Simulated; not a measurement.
# S4Tl2Co4, r2SCAN: a self-consistent calculation at fixed positions

Program: an electronic-structure code (development build), plane waves with its own PAW datasets. The cell is strained, with displaced atoms. It was generated, and needn't be a real material.

## Input

Lengths are in Å, energies in eV and positions fractional. Keys for the starting density, mixing and convergence are left out.

```yaml
crystal:
  lattice:
    - [0.009776, 7.431945, 0.007111]
    - [3.692636, 0.004888, 0.004538]
    - [1.840904, 1.854273, -6.422388]
  atoms:
    - { symbol: S, position: [0.170796, 0.341809, 0.26108] }
    - { symbol: S, position: [0.664231, 0.340052, 0.330178] }
    - { symbol: S, position: [0.34754, 0.680608, 0.686861] }
    - { symbol: S, position: [0.817001, 0.682215, 0.670129] }
    - { symbol: Tl, position: [0.031381, 0.011653, 0.958876] }
    - { symbol: Tl, position: [0.477908, 0.025557, 0.017596] }
    - { symbol: Co, position: [0.379671, 0.309713, 0.461386] }
    - { symbol: Co, position: [0.886354, 0.262637, 0.522935] }
    - { symbol: Co, position: [0.082183, 0.708892, 0.5367] }
    - { symbol: Co, position: [0.640679, 0.716286, 0.505286] }
kpoints:
  mp_grid: { grid: [3, 5, 3], shift: [0.5, 0.0, 0.5] }
magnetization:
  spin_polarized: false
scf:
  occupations: { method: fermi_dirac }
  lower_state_search: "off"
hamiltonian:
  pseudopotentials: { kind: paw }
  xc: r2scan
basis:
  ecutwfc: 500
```

## Result

- Free energy: -47067.5184 eV per cell, -4706.7518 eV per atom (its zero depends on the PAW datasets)
- Energy extrapolated to zero smearing: -47067.3649 eV per cell
- Valence electrons: 118
- k-points at the start of the run: 23
- Spin: not polarised

Electrons near each atom are the smooth valence density's integral over a sphere (radii in Å: S 1.32, Tl 1.40, Co 1.39). The spheres may overlap, only waves up to 11 Å⁻¹ are summed, and the values aren't ionic charges.

| Atom | Electrons |
|---|---|
| S 1 | 5.38 |
| S 2 | 5.80 |
| S 3 | 5.48 |
| S 4 | 6.46 |
| Tl 5 | 11.19 |
| Tl 6 | 11.19 |
| Co 7 | 17.05 |
| Co 8 | 17.48 |
| Co 9 | 17.20 |
| Co 10 | 17.74 |

Long-wave Fourier components of the smooth valence density, as the integral over the cell of the density times exp(-iG·r), in electrons:

| h k l | d, Å | Re | Im |
|---|---|---|---|
| 1 0 0 | 7.143 | 3.09 | 0.55 |
| 0 0 1 | 6.426 | -47.5 | 3.83 |
| 1 0 1 | 5.609 | -6.30 | 0.03 |
| 1 0 -1 | 4.232 | -0.22 | -18.0 |
| 2 0 0 | 3.572 | 15.7 | 1.04 |
| 2 0 1 | 3.568 | 5.54 | -0.55 |
| 0 1 0 | 3.551 | -2.75 | -1.20 |
| 0 1 1 | 3.547 | 14.9 | -1.11 |
| 1 0 2 | 3.290 | 5.78 | -3.65 |
| 1 1 1 | 3.282 | 3.67 | 0.91 |
| 1 -1 0 | 3.277 | 5.89 | -2.63 |
| 0 0 2 | 3.213 | 54.3 | -4.01 |
| 1 1 0 | 3.091 | -2.18 | 1.88 |
| 1 -1 -1 | 3.081 | -3.81 | 0.80 |

This state isn't known to be the ground state. Spin polarisation was switched off, and a magnetic state may lie much lower.
